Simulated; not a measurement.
# Be8Ir2, PBE: a self-consistent calculation at fixed positions

Program: an electronic-structure code (development build), plane waves with its own PAW datasets. The cell is disordered. It was generated, and needn't be a real material.

## Input

Lengths are in Å, energies in eV and positions fractional. Keys for the starting density, mixing and convergence are left out.

```yaml
crystal:
  lattice:
    - [4.360692, -0.206741, -0.57937]
    - [-1.205846, 5.396179, -0.49332]
    - [0.874336, -0.498974, 5.640674]
  atoms:
    - { symbol: Be, position: [0.704656, 0.476348, 0.116441] }
    - { symbol: Be, position: [0.416854, 0.681682, 0.912552] }
    - { symbol: Be, position: [0.318786, 0.673505, 0.299361] }
    - { symbol: Be, position: [0.075069, 0.266723, 0.147179] }
    - { symbol: Be, position: [0.007818, 0.343318, 0.794484] }
    - { symbol: Be, position: [0.440907, 0.325108, 0.430057] }
    - { symbol: Be, position: [0.875613, 0.603289, 0.599875] }
    - { symbol: Be, position: [0.937377, 0.834936, 0.986166] }
    - { symbol: Ir, position: [0.429063, 0.101601, 0.790073] }
    - { symbol: Ir, position: [0.861077, 0.981913, 0.43183] }
kpoints:
  mp_grid: { grid: [4, 4, 3], shift: [0.0, 0.0, 0.5] }
magnetization:
  spin_polarized: false
scf:
  occupations: { method: fermi_dirac, width: 0.098 }
  lower_state_search: "off"
hamiltonian:
  pseudopotentials: { kind: paw }
  xc: pbe
basis:
  ecutwfc: 420
```

## Result

- Free energy: -24608.0414 eV per cell, -2460.8041 eV per atom (its zero depends on the PAW datasets)
- Energy extrapolated to zero smearing: -24607.9708 eV per cell
- Valence electrons: 50
- k-points at the start of the run: 26
- Spin: not polarised

Electrons near each atom are the smooth valence density's integral over a sphere (radii in Å: Be 1.31, Ir 1.40). The spheres may overlap, only waves up to 11 Å⁻¹ are summed, and the values aren't ionic charges.

| Atom | Electrons |
|---|---|
| Be 1 | 1.82 |
| Be 2 | 1.70 |
| Be 3 | 1.64 |
| Be 4 | 1.89 |
| Be 5 | 1.94 |
| Be 6 | 1.65 |
| Be 7 | 1.65 |
| Be 8 | 1.76 |
| Ir 9 | 15.69 |
| Ir 10 | 15.70 |

Long-wave Fourier components of the smooth valence density, as its integral over the cell times exp(-iG·r), in electrons:

| h k l | d, Å | Re | Im |
|---|---|---|---|
| 0 0 1 | 5.606 | -7.45 | 7.01 |
| 0 1 0 | 5.262 | 21.1 | -6.36 |
| 0 1 -1 | 4.303 | -16.2 | -7.45 |
| 1 0 0 | 4.264 | -2.20 | 4.09 |
| 1 -1 0 | 3.809 | 3.81 | -2.03 |
| 0 1 1 | 3.495 | -1.03 | 1.94 |
| 1 0 -1 | 3.438 | -15.8 | 3.11 |
| 1 -1 1 | 3.351 | 4.28 | -17.1 |
| 1 0 1 | 3.350 | -0.61 | -20.1 |
| 1 -1 -1 | 2.982 | -18.6 | 0.28 |
| 1 1 0 | 2.970 | -4.13 | 9.36 |
| 0 0 2 | 2.803 | -1.87 | 11.5 |
| 1 1 -1 | 2.784 | -8.04 | 4.21 |
| 0 1 -2 | 2.716 | -1.71 | -4.57 |

This state isn't known to be the ground state.
